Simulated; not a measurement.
# CrNaS2, BLYP with spin-orbit coupling: a self-consistent calculation at fixed positions

Program: an electronic-structure code (development build), plane waves with its own PAW datasets. The cell is strained, with displaced atoms. It was generated, and needn't be a real material.

## Input

Lengths are in Å, energies in eV and positions fractional. Keys for the starting density, mixing and convergence are left out.

```yaml
crystal:
  lattice:
    - [0.014263, -1.83136, 3.017281]
    - [0.908454, -3.424118, 0.002135]
    - [6.881228, 0.002979, 0.03421]
  atoms:
    - { symbol: Cr, position: [0.977847, 0.01786, 0.000198], spin: 3, spin_axis: [0.00404, -0.51886, 0.85485] }
    - { symbol: Na, position: [0.47862, 0.985162, 0.506056] }
    - { symbol: S, position: [0.336049, 0.450788, 0.811026] }
    - { symbol: S, position: [0.73345, 0.497834, 0.213348] }
kpoints:
  mp_grid: { grid: [6, 6, 3], shift: [0.5, 0.5, 0.0] }
magnetization:
  noncollinear: true
  spin_orbit: true
scf:
  occupations: { method: methfessel_paxton, width: 0.1691 }
hamiltonian:
  pseudopotentials: { kind: paw_fr }
  xc: blyp
basis:
  ecutwfc: 420
```

## Result

- Free energy: -6691.0494 eV per cell, -1672.7624 eV per atom (its zero depends on the PAW datasets)
- Energy extrapolated to zero smearing: -6691.0494 eV per cell
- Valence electrons: 35
- k-points at the start of the run: 108
- Spin: spinor wavefunctions
- Total spin moment of the cell: about (0.0, -1.6, 2.6) μB

Electrons near each atom are the smooth valence density's integral over a sphere (radii in Å: Cr 1.40, Na 1.40, S 1.32). The spheres may overlap, only waves up to 11 Å⁻¹ are summed, and the values aren't ionic charges. The spin moments are the program's own, under a smooth weight round each atom that overlaps its neighbours', so an atom can show some of a neighbour's spin and they needn't add up to the total.

| Atom | Electrons | Spin moment (x, y, z), μB |
|---|---|---|
| Cr 1 | 13.45 | 0.01, -1.35, 2.22 |
| Na 2 | 8.34 | 0.00, 0.00, 0.00 |
| S 3 | 5.54 | 0.00, -0.04, 0.07 |
| S 4 | 5.44 | 0.00, -0.02, 0.03 |

Long-wave Fourier components of the smooth valence density, as the integral over the cell of the density times exp(-iG·r), in electrons:

| h k l | d, Å | Re | Im |
|---|---|---|---|
| 0 0 1 | 6.582 | 7.52 | 0.04 |
| 0 0 2 | 3.291 | 11.7 | 0.24 |
| 1 1 0 | 3.028 | 3.89 | -1.31 |
| 0 1 1 | 3.023 | 1.83 | -1.51 |
| 1 0 0 | 3.018 | 0.99 | 0.77 |
| 1 1 1 | 2.930 | 11.1 | 2.12 |
| 0 1 0 | 2.929 | 10.7 | -1.28 |
| 1 0 -1 | 2.908 | 10.5 | 3.19 |
| 1 0 1 | 2.605 | 17.7 | 0.82 |
| 1 1 -1 | 2.600 | 18.5 | 1.96 |
| 0 1 2 | 2.596 | 18.2 | -0.84 |
| 0 1 -1 | 2.426 | 0.55 | -2.05 |
| 1 1 2 | 2.425 | -0.30 | -0.20 |
| 1 0 -2 | 2.404 | 1.08 | -0.03 |

This state isn't known to be the ground state.
